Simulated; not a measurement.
# H12Sb4, a composed functional: a self-consistent calculation at fixed positions

Program: an electronic-structure code (development build), plane waves with its own PAW datasets. The cell is a known structure type with other elements put in, at an estimated volume. It was generated, and needn't be a real material.

## Input

Lengths are in Å, energies in eV and positions fractional. Keys for the starting density, mixing and convergence are left out.

```yaml
crystal:
  lattice:
    - [0.0, 0.0, 4.386016]
    - [4.451152, -4.451152, 2.193008]
    - [4.451152, 4.451152, -2.193008]
  atoms:
    - { symbol: H, position: [0.35878, 0.0, 0.18512] }
    - { symbol: H, position: [0.64122, 0.18512, 0.0] }
    - { symbol: H, position: [0.17366, 0.0, 0.81488] }
    - { symbol: H, position: [0.82634, 0.81488, 0.0] }
    - { symbol: H, position: [0.56511, 0.0, 0.59748] }
    - { symbol: H, position: [0.43489, 0.59748, 0.0] }
    - { symbol: H, position: [0.96763, 0.0, 0.40252] }
    - { symbol: H, position: [0.03237, 0.40252, 0.0] }
    - { symbol: H, position: [0.5, 0.355, 0.355] }
    - { symbol: H, position: [0.145, 0.355, 0.645] }
    - { symbol: H, position: [0.5, 0.645, 0.645] }
    - { symbol: H, position: [0.855, 0.645, 0.355] }
    - { symbol: Sb, position: [0.0, 0.29134, 0.29134] }
    - { symbol: Sb, position: [0.70866, 0.29134, 0.70866] }
    - { symbol: Sb, position: [0.0, 0.70866, 0.70866] }
    - { symbol: Sb, position: [0.29134, 0.70866, 0.29134] }
kpoints:
  mp_grid: { grid: [5, 3, 3], shift: [0.0, 0.5, 0.5] }
magnetization:
  spin_polarized: false
scf:
  occupations: { method: gaussian, width: 0.0631 }
  lower_state_search: "off"
hamiltonian:
  pseudopotentials: { kind: paw }
  xc: { exchange: { pbe: 0.12, b88: 0.88 }, correlation: lda }
basis:
  ecutwfc: 420
```

## Result

- Free energy: -26427.8860 eV per cell, -1651.7429 eV per atom (its zero depends on the PAW datasets)
- Energy extrapolated to zero smearing: -26427.8846 eV per cell
- Valence electrons: 72
- k-points at the start of the run: 16
- Spin: not polarised

Electrons near each atom are the smooth valence density's integral over a sphere (radii in Å: H 0.66, Sb 1.40). The spheres may overlap, only waves up to 11 Å⁻¹ are summed, and the values aren't ionic charges.

| Atom | Electrons |
|---|---|
| H 1 | 0.59 |
| H 2 | 0.59 |
| H 3 | 0.59 |
| H 4 | 0.59 |
| H 5 | 0.62 |
| H 6 | 0.62 |
| H 7 | 0.62 |
| H 8 | 0.62 |
| H 9 | 0.64 |
| H 10 | 0.64 |
| H 11 | 0.64 |
| H 12 | 0.64 |
| Sb 13 | 12.87 |
| Sb 14 | 12.87 |
| Sb 15 | 12.87 |
| Sb 16 | 12.87 |

Long-wave Fourier components of the smooth valence density, as its integral over the cell times exp(-iG·r), in electrons:

| h k l | d, Å | Re | Im |
|---|---|---|---|
| 0 0 1 | 6.295 | -12.4 | 0.00 |
| 0 1 0 | 6.295 | -12.4 | 0.00 |
| 0 1 1 | 4.451 | 2.77 | 0.00 |
| 0 1 -1 | 4.451 | 2.77 | 0.00 |
| 1 0 0 | 3.934 | 14.9 | 0.00 |
| 1 0 -1 | 3.934 | 14.9 | 0.00 |
| 1 1 0 | 3.934 | 14.9 | 0.00 |
| 1 1 -1 | 3.934 | 14.9 | 0.00 |
| 0 0 2 | 3.147 | -29.9 | 0.00 |
| 0 2 0 | 3.147 | -29.9 | 0.00 |
| 1 0 1 | 2.948 | -18.5 | -0.13 |
| 1 0 -2 | 2.948 | -18.5 | -0.14 |
| 1 1 1 | 2.948 | -18.5 | -0.13 |
| 1 1 -2 | 2.948 | -18.5 | -0.14 |

This state isn't known to be the ground state.
